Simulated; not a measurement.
# SeO2Br4, r2SCAN: a self-consistent calculation at fixed positions

Program: an electronic-structure code (development build), plane waves with its own PAW datasets. The system is an isolated atom, molecule or cluster in a periodic box.

## Input

Lengths are in Å, energies in eV and positions fractional. Keys for the starting density, mixing and convergence are left out.

```yaml
crystal:
  lattice:
    - [12.984862, 0.0, 0.0]
    - [0.0, 12.984862, 0.0]
    - [0.0, 0.0, 12.984862]
  atoms:
    - { symbol: Se, position: [0.5, 0.5, 0.5] }
    - { symbol: O, position: [0.629494784, 0.5, 0.5] }
    - { symbol: O, position: [0.5, 0.629494784, 0.5] }
    - { symbol: Br, position: [0.310614465, 0.5, 0.5] }
    - { symbol: Br, position: [0.5, 0.310614465, 0.5] }
    - { symbol: Br, position: [0.5, 0.5, 0.689385535] }
    - { symbol: Br, position: [0.5, 0.5, 0.310614465] }
kpoints:
  mp_grid: { grid: [1, 1, 1], shift: [0.0, 0.0, 0.0] }
magnetization:
  spin_polarized: false
scf:
  occupations: { method: fermi_dirac }
  lower_state_search: "off"
hamiltonian:
  pseudopotentials: { kind: paw }
  xc: r2scan
basis:
  ecutwfc: 500
```

## Result

- Free energy: -17778.2284 eV per cell, -2539.7469 eV per atom (its zero depends on the PAW datasets)
- Energy extrapolated to zero smearing: -17778.0475 eV per cell
- Valence electrons: 56
- k-points at the start of the run: 1
- Spin: not polarised

Electrons near each atom are the smooth valence density's integral over a sphere (radii in Å: Se 1.40, O 0.95, Br 1.40). The spheres may overlap, only waves up to 11 Å⁻¹ are summed, and the values aren't ionic charges.

| Atom | Electrons |
|---|---|
| Se 1 | 16.52 |
| O 2 | 5.59 |
| O 3 | 5.59 |
| Br 4 | 5.95 |
| Br 5 | 5.95 |
| Br 6 | 5.95 |
| Br 7 | 5.95 |

Long-wave Fourier components of the smooth valence density, as its integral over the cell times exp(-iG·r), in electrons:

| h k l | d, Å | Re | Im |
|---|---|---|---|
| 0 0 1 | 12.985 | -45.7 | 0.00 |
| 0 1 0 | 12.985 | -47.9 | -1.78 |
| 1 0 0 | 12.985 | -47.9 | -1.78 |
| 0 1 1 | 9.182 | 38.3 | 1.55 |
| 0 1 -1 | 9.182 | 38.3 | 1.55 |
| 1 0 1 | 9.182 | 38.3 | 1.55 |
| 1 0 -1 | 9.182 | 38.3 | 1.55 |
| 1 1 0 | 9.182 | 40.4 | 3.11 |
| 1 -1 0 | 9.182 | 40.4 | 0.00 |
| 1 1 1 | 7.497 | -31.5 | -2.68 |
| 1 1 -1 | 7.497 | -31.5 | -2.68 |
| 1 -1 1 | 7.497 | -31.6 | 0.00 |
| 1 -1 -1 | 7.497 | -31.6 | 0.00 |
| 0 0 2 | 6.492 | 28.6 | 0.00 |

This state isn't known to be the ground state.
